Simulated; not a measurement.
# BPd3Ga, PBE: a self-consistent calculation at fixed positions

Program: an electronic-structure code (development build), plane waves with its own PAW datasets. The cell is a known structure type with other elements put in, at an estimated volume. It was generated, and needn't be a real material.

## Input

Lengths are in Å, energies in eV and positions fractional. Keys for the starting density, mixing and convergence are left out.

```yaml
crystal:
  lattice:
    - [3.927872, 0.0, 0.0]
    - [0.0, 3.927872, 0.0]
    - [0.0, 0.0, 3.927872]
  atoms:
    - { symbol: B, position: [0.5, 0.5, 0.5] }
    - { symbol: Pd, position: [0.0, 0.5, 0.5] }
    - { symbol: Pd, position: [0.5, 0.0, 0.5] }
    - { symbol: Pd, position: [0.5, 0.5, 0.0] }
    - { symbol: Ga, position: [0.0, 0.0, 0.0] }
kpoints:
  mp_grid: { grid: [5, 5, 5], shift: [0.5, 0.5, 0.5] }
magnetization:
  spin_polarized: false
scf:
  occupations: { method: fermi_dirac, width: 0.107 }
  lower_state_search: "off"
hamiltonian:
  pseudopotentials: { kind: paw }
  xc: pbe
basis:
  ecutwfc: 420
```

## Result

- Free energy: -24857.3875 eV per cell, -4971.4775 eV per atom (its zero depends on the PAW datasets)
- Energy extrapolated to zero smearing: -24857.3465 eV per cell
- Valence electrons: 70
- k-points at the start of the run: 10
- Spin: not polarised

Electrons near each atom are the smooth valence density's integral over a sphere (radii in Å: B 1.15, Pd 1.40, Ga 1.40). The spheres may overlap, only waves up to 11 Å⁻¹ are summed, and the values aren't ionic charges.

| Atom | Electrons |
|---|---|
| B 1 | 4.13 |
| Pd 2 | 17.90 |
| Pd 3 | 17.90 |
| Pd 4 | 17.90 |
| Ga 5 | 12.05 |

Long-wave Fourier components of the smooth valence density, as its integral over the cell times exp(-iG·r), in electrons:

| h k l | d, Å | Re | Im |
|---|---|---|---|
| 0 0 1 | 3.928 | -5.44 | 0.00 |
| 0 1 0 | 3.928 | -5.44 | 0.00 |
| 1 0 0 | 3.928 | -5.44 | 0.00 |
| 0 1 1 | 2.777 | -1.06 | 0.00 |
| 0 1 -1 | 2.777 | -1.06 | 0.00 |
| 1 0 1 | 2.777 | -1.06 | 0.00 |
| 1 0 -1 | 2.777 | -1.06 | 0.00 |
| 1 1 0 | 2.777 | -1.06 | 0.00 |
| 1 -1 0 | 2.777 | -1.06 | 0.00 |
| 1 1 1 | 2.268 | 33.1 | 0.00 |
| 1 1 -1 | 2.268 | 33.1 | 0.00 |
| 1 -1 1 | 2.268 | 33.1 | 0.00 |
| 1 -1 -1 | 2.268 | 33.1 | 0.00 |
| 0 0 2 | 1.964 | 28.8 | 0.00 |

This state isn't known to be the ground state.
